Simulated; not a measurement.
# Os3Dy, PBE: a self-consistent calculation at fixed positions

Program: an electronic-structure code (development build), plane waves with its own PAW datasets. The cell is a known structure type with other elements put in, then strained and with its atoms displaced. It was generated, and needn't be a real material.

## Input

Lengths are in Å, energies in eV and positions fractional. Keys for the starting density, mixing and convergence are left out.

```yaml
crystal:
  lattice:
    - [0.049419, 3.542537, 3.531655]
    - [3.569957, 0.006921, 3.574152]
    - [3.609446, 3.624524, -0.032568]
  atoms:
    - { symbol: Os, position: [0.49521, 0.549467, 0.470429] }
    - { symbol: Os, position: [0.245338, 0.238664, 0.280944] }
    - { symbol: Os, position: [0.72818, 0.732826, 0.758118] }
    - { symbol: Dy, position: [0.990219, 0.989427, 0.019044] }
kpoints:
  mp_grid: { grid: [5, 5, 4], shift: [0.0, 0.5, 0.5] }
magnetization:
  spin_polarized: false
scf:
  occupations: { method: fermi_dirac }
  lower_state_search: "off"
hamiltonian:
  pseudopotentials: { kind: paw }
  xc: pbe
basis:
  ecutwfc: 420
```

## Result

- Free energy: -44749.9894 eV per cell, -11187.4974 eV per atom (its zero depends on the PAW datasets)
- Energy extrapolated to zero smearing: -44749.5468 eV per cell
- Valence electrons: 68
- k-points at the start of the run: 50
- Spin: not polarised

Electrons near each atom are the smooth valence density's integral over a sphere (radii in Å: Os 1.40, Dy 1.40). The spheres may overlap, only waves up to 11 Å⁻¹ are summed, and the values aren't ionic charges.

| Atom | Electrons |
|---|---|
| Os 1 | 14.27 |
| Os 2 | 14.36 |
| Os 3 | 14.35 |
| Dy 4 | 17.89 |

Long-wave Fourier components of the smooth valence density, as its integral over the cell times exp(-iG·r), in electrons:

| h k l | d, Å | Re | Im |
|---|---|---|---|
| 0 0 1 | 4.183 | 2.01 | -3.79 |
| 1 1 1 | 4.133 | 7.01 | 1.40 |
| 0 1 0 | 4.122 | 3.69 | 4.54 |
| 1 0 0 | 4.057 | 2.31 | 0.48 |
| 1 0 1 | 3.579 | 3.45 | 2.29 |
| 1 1 0 | 3.569 | 3.37 | -4.80 |
| 0 1 1 | 3.564 | 3.54 | -1.39 |
| 1 1 2 | 2.557 | 33.0 | -1.60 |
| 0 1 -1 | 2.554 | 31.9 | 1.65 |
| 1 2 1 | 2.526 | 32.0 | -0.06 |
| 1 0 -1 | 2.518 | 32.2 | 3.82 |
| 2 1 1 | 2.501 | 32.1 | 2.18 |
| 1 -1 0 | 2.494 | 32.0 | 2.26 |
| 1 0 2 | 2.184 | 6.34 | -4.44 |

This state isn't known to be the ground state.
